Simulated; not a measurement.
# Os8Zr4, a composed functional: a self-consistent calculation at fixed positions

Program: an electronic-structure code (development build), plane waves with its own PAW datasets. The cell is a slab in vacuum. It was generated, and needn't be a real material.

## Input

Lengths are in Å, energies in eV and positions fractional. Keys for the starting density, mixing and convergence are left out.

```yaml
crystal:
  lattice:
    - [8.249485, 0.0, 0.0]
    - [-0.341063, 8.958602, 0.0]
    - [0.0, 0.0, 18.5352263]
  atoms:
    - { symbol: Os, position: [0.250253, 0.463872, 0.45858625] }
    - { symbol: Os, position: [0.754978, 0.550239, 0.53059206] }
    - { symbol: Os, position: [0.240619, 0.950782, 0.46608026] }
    - { symbol: Os, position: [0.74756, 0.789689, 0.46275455] }
    - { symbol: Os, position: [0.236842, 0.213751, 0.54085574] }
    - { symbol: Os, position: [0.755581, 0.27613, 0.4600124] }
    - { symbol: Zr, position: [0.039143, 0.718679, 0.53642845] }
    - { symbol: Zr, position: [0.55384, 0.052371, 0.54141375] }
    - { symbol: Zr, position: [0.422008, 0.7172, 0.53889192] }
    - { symbol: Zr, position: [0.963695, 0.057286, 0.53578914] }
    - { symbol: Os, position: [0.003467, 0.376589, 0.5403043] }
    - { symbol: Os, position: [0.498978, 0.39486, 0.53082745] }
kpoints:
  mp_grid: { grid: [3, 2, 1], shift: [0.0, 0.5, 0.0] }
magnetization:
  spin_polarized: false
scf:
  occupations: { method: fermi_dirac }
  lower_state_search: "off"
hamiltonian:
  pseudopotentials: { kind: paw }
  xc: { exchange: r2scan, correlation: pbesol }
efield:
  axis: 3
  dipole_correction: true
  amplitude: 0.052
basis:
  ecutwfc: 500
```

## Result

- Free energy: -108064.5781 eV per cell, -9005.3815 eV per atom (its zero depends on the PAW datasets)
- Energy extrapolated to zero smearing: -108064.2938 eV per cell
- Valence electrons: 176
- k-points at the start of the run: 3
- Spin: not polarised

Electrons near each atom are the smooth valence density's integral over a sphere (radii in Å: Os 1.40, Zr 1.40). The spheres may overlap, only waves up to 11 Å⁻¹ are summed, and the values aren't ionic charges.

| Atom | Electrons |
|---|---|
| Os 1 | 14.57 |
| Os 2 | 14.84 |
| Os 3 | 14.55 |
| Os 4 | 14.55 |
| Os 5 | 14.83 |
| Os 6 | 14.52 |
| Zr 7 | 9.88 |
| Zr 8 | 9.75 |
| Zr 9 | 9.79 |
| Zr 10 | 9.95 |
| Os 11 | 14.78 |
| Os 12 | 14.74 |

Long-wave Fourier components of the smooth valence density, as its integral over the cell times exp(-iG·r), in electrons:

| h k l | d, Å | Re | Im |
|---|---|---|---|
| 0 0 1 | 18.535 | -168 | 10.1 |
| 0 0 2 | 9.268 | 146 | -18.3 |
| 0 1 0 | 8.959 | -16.5 | -14.8 |
| 1 0 0 | 8.243 | 4.11 | -2.09 |
| 0 1 1 | 8.066 | 19.7 | 11.4 |
| 0 1 -1 | 8.066 | 11.9 | 16.6 |
| 1 0 1 | 7.532 | -2.30 | 2.62 |
| 1 0 -1 | 7.532 | -5.40 | 1.00 |
| 0 1 2 | 6.441 | -21.1 | -6.72 |
| 0 1 -2 | 6.441 | -6.81 | -16.7 |
| 1 -1 0 | 6.184 | 9.93 | -6.12 |
| 0 0 3 | 6.178 | -115 | 23.5 |
| 1 0 2 | 6.159 | 0.38 | -2.53 |
| 1 0 -2 | 6.159 | 5.90 | 0.42 |

This state isn't known to be the ground state.
